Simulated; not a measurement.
# S8SnMo6, PBE: a self-consistent calculation at fixed positions

Program: an electronic-structure code (development build), plane waves with its own PAW datasets. The cell is strained, with displaced atoms. It was generated, and needn't be a real material.

## Input

Lengths are in Å, energies in eV and positions fractional. Keys for the starting density, mixing and convergence are left out.

```yaml
crystal:
  lattice:
    - [6.524099, -0.056515, -0.148711]
    - [-0.02235, 6.340295, 0.011498]
    - [-0.114837, 0.04501, 6.310992]
  atoms:
    - { symbol: S, position: [0.382479, 0.125384, 0.767382] }
    - { symbol: S, position: [0.757196, 0.374427, 0.139631] }
    - { symbol: S, position: [0.13587, 0.745284, 0.396062] }
    - { symbol: S, position: [0.632629, 0.896337, 0.248956] }
    - { symbol: S, position: [0.247367, 0.622727, 0.873808] }
    - { symbol: S, position: [0.874901, 0.261161, 0.618006] }
    - { symbol: S, position: [0.220285, 0.272343, 0.249063] }
    - { symbol: S, position: [0.75376, 0.761951, 0.743369] }
    - { symbol: Sn, position: [0.003524, 0.001594, 0.007151] }
    - { symbol: Mo, position: [0.23847, 0.421267, 0.571654] }
    - { symbol: Mo, position: [0.552427, 0.222257, 0.422618] }
    - { symbol: Mo, position: [0.410846, 0.559124, 0.228399] }
    - { symbol: Mo, position: [0.786609, 0.588902, 0.438471] }
    - { symbol: Mo, position: [0.436571, 0.771215, 0.586275] }
    - { symbol: Mo, position: [0.603686, 0.432221, 0.771304] }
kpoints:
  mp_grid: { grid: [3, 3, 3], shift: [0.0, 0.5, 0.5] }
magnetization:
  spin_polarized: false
scf:
  occupations: { method: fermi_dirac }
  lower_state_search: "off"
hamiltonian:
  pseudopotentials: { kind: paw }
  xc: pbe
basis:
  ecutwfc: 420
```

## Result

- Free energy: -42984.7432 eV per cell, -2865.6495 eV per atom (its zero depends on the PAW datasets)
- Energy extrapolated to zero smearing: -42984.6206 eV per cell
- Valence electrons: 146
- k-points at the start of the run: 14
- Spin: not polarised

Electrons near each atom are the smooth valence density's integral over a sphere (radii in Å: S 1.32, Sn 1.40, Mo 1.40). The spheres may overlap, only waves up to 11 Å⁻¹ are summed, and the values aren't ionic charges.

| Atom | Electrons |
|---|---|
| S 1 | 5.54 |
| S 2 | 5.56 |
| S 3 | 5.71 |
| S 4 | 5.49 |
| S 5 | 5.60 |
| S 6 | 5.63 |
| S 7 | 5.85 |
| S 8 | 5.84 |
| Sn 9 | 12.01 |
| Mo 10 | 13.37 |
| Mo 11 | 13.13 |
| Mo 12 | 13.17 |
| Mo 13 | 13.17 |
| Mo 14 | 13.27 |
| Mo 15 | 13.19 |

Long-wave Fourier components of the smooth valence density, as the integral over the cell of the density times exp(-iG·r), in electrons:

| h k l | d, Å | Re | Im |
|---|---|---|---|
| 1 0 0 | 6.520 | -25.9 | -0.26 |
| 0 1 0 | 6.340 | -27.8 | -0.51 |
| 0 0 1 | 6.307 | -28.4 | 0.80 |
| 1 0 -1 | 4.629 | 18.2 | 1.49 |
| 1 -1 0 | 4.572 | 14.5 | 0.33 |
| 1 1 0 | 4.519 | 17.4 | 1.86 |
| 0 1 1 | 4.490 | 18.8 | -1.74 |
| 0 1 -1 | 4.452 | 18.2 | -0.61 |
| 1 0 1 | 4.443 | 18.0 | -1.66 |
| 1 -1 -1 | 3.765 | 10.9 | 1.53 |
| 1 1 -1 | 3.712 | 11.8 | -1.86 |
| 1 -1 1 | 3.642 | 14.6 | -0.38 |
| 1 1 1 | 3.635 | 23.8 | -1.28 |
| 2 0 0 | 3.260 | -1.00 | 1.75 |

This state isn't known to be the ground state.
